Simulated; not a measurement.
# Pb2O7N2F2, PBE: a self-consistent calculation at fixed positions

Program: an electronic-structure code (development build), plane waves with its own PAW datasets. The cell matches entry 7120415 of the Crystallography Open Database, at 0.975 times its volume per atom.

## Input

Lengths are in Å, energies in eV and positions fractional. Keys for the starting density, mixing and convergence are left out.

```yaml
crystal:
  lattice:
    - [-5.12464, 0.0, 0.0]
    - [0.0, 0.0, 4.864561]
    - [0.0, 7.461783, 2.43228]
  atoms:
    - { symbol: Pb, position: [0.0, 0.11948, 0.75804] }
    - { symbol: Pb, position: [0.0, 0.87752, 0.24196] }
    - { symbol: O, position: [0.5, 0.2883, 0.7654] }
    - { symbol: O, position: [0.5, 0.0537, 0.2346] }
    - { symbol: O, position: [0.2881, 0.6774, 0.6252] }
    - { symbol: O, position: [0.7119, 0.3026, 0.3748] }
    - { symbol: O, position: [0.7119, 0.6774, 0.6252] }
    - { symbol: O, position: [0.2881, 0.3026, 0.3748] }
    - { symbol: "N", position: [0.5, 0.5503, 0.6754] }
    - { symbol: "N", position: [0.5, 0.2257, 0.3246] }
    - { symbol: F, position: [0.746, 0.768, 0.0] }
    - { symbol: F, position: [0.254, 0.768, 0.0] }
    - { symbol: O, position: [0.0, 0.282, 0.0] }
kpoints:
  mp_grid: { grid: [4, 4, 3], shift: [0.0, 0.5, 0.5] }
magnetization:
  spin_polarized: false
scf:
  occupations: { method: fermi_dirac }
  lower_state_search: "off"
hamiltonian:
  pseudopotentials: { kind: paw }
  xc: pbe
basis:
  ecutwfc: 420
```

## Result

- Free energy: -30154.9688 eV per cell, -2319.6130 eV per atom (its zero depends on the PAW datasets)
- Energy extrapolated to zero smearing: -30154.7743 eV per cell
- Valence electrons: 94
- k-points at the start of the run: 18
- Spin: not polarised

Electrons near each atom are the smooth valence density's integral over a sphere (radii in Å: Pb 1.40, O 0.95, N 1.02, F 0.96). The spheres may overlap, only waves up to 11 Å⁻¹ are summed, and the values aren't ionic charges.

| Atom | Electrons |
|---|---|
| Pb 1 | 11.76 |
| Pb 2 | 11.76 |
| O 3 | 5.95 |
| O 4 | 5.95 |
| O 5 | 5.95 |
| O 6 | 5.95 |
| O 7 | 5.95 |
| O 8 | 5.95 |
| N 9 | 6.75 |
| N 10 | 6.75 |
| F 11 | 6.56 |
| F 12 | 6.56 |
| O 13 | 5.36 |

Long-wave Fourier components of the smooth valence density, as its integral over the cell times exp(-iG·r), in electrons:

| h k l | d, Å | Re | Im |
|---|---|---|---|
| 0 0 1 | 7.462 | 1.53 | 0.00 |
| 1 0 0 | 5.125 | 2.64 | 0.00 |
| 0 1 1 | 4.625 | 7.72 | -2.37 |
| 0 1 0 | 4.625 | 7.72 | -2.37 |
| 1 0 1 | 4.224 | 11.5 | 0.00 |
| 1 0 -1 | 4.224 | 11.5 | 0.00 |
| 0 0 2 | 3.731 | -14.4 | 0.00 |
| 0 1 2 | 3.478 | 9.06 | 17.1 |
| 0 1 -1 | 3.478 | 9.06 | 17.1 |
| 1 1 0 | 3.433 | 12.1 | 3.62 |
| 1 1 1 | 3.433 | 12.1 | 3.62 |
| 1 -1 0 | 3.433 | 12.1 | -3.62 |
| 1 -1 -1 | 3.433 | 12.1 | -3.62 |
| 1 0 2 | 3.016 | 1.22 | 0.00 |

This state isn't known to be the ground state.
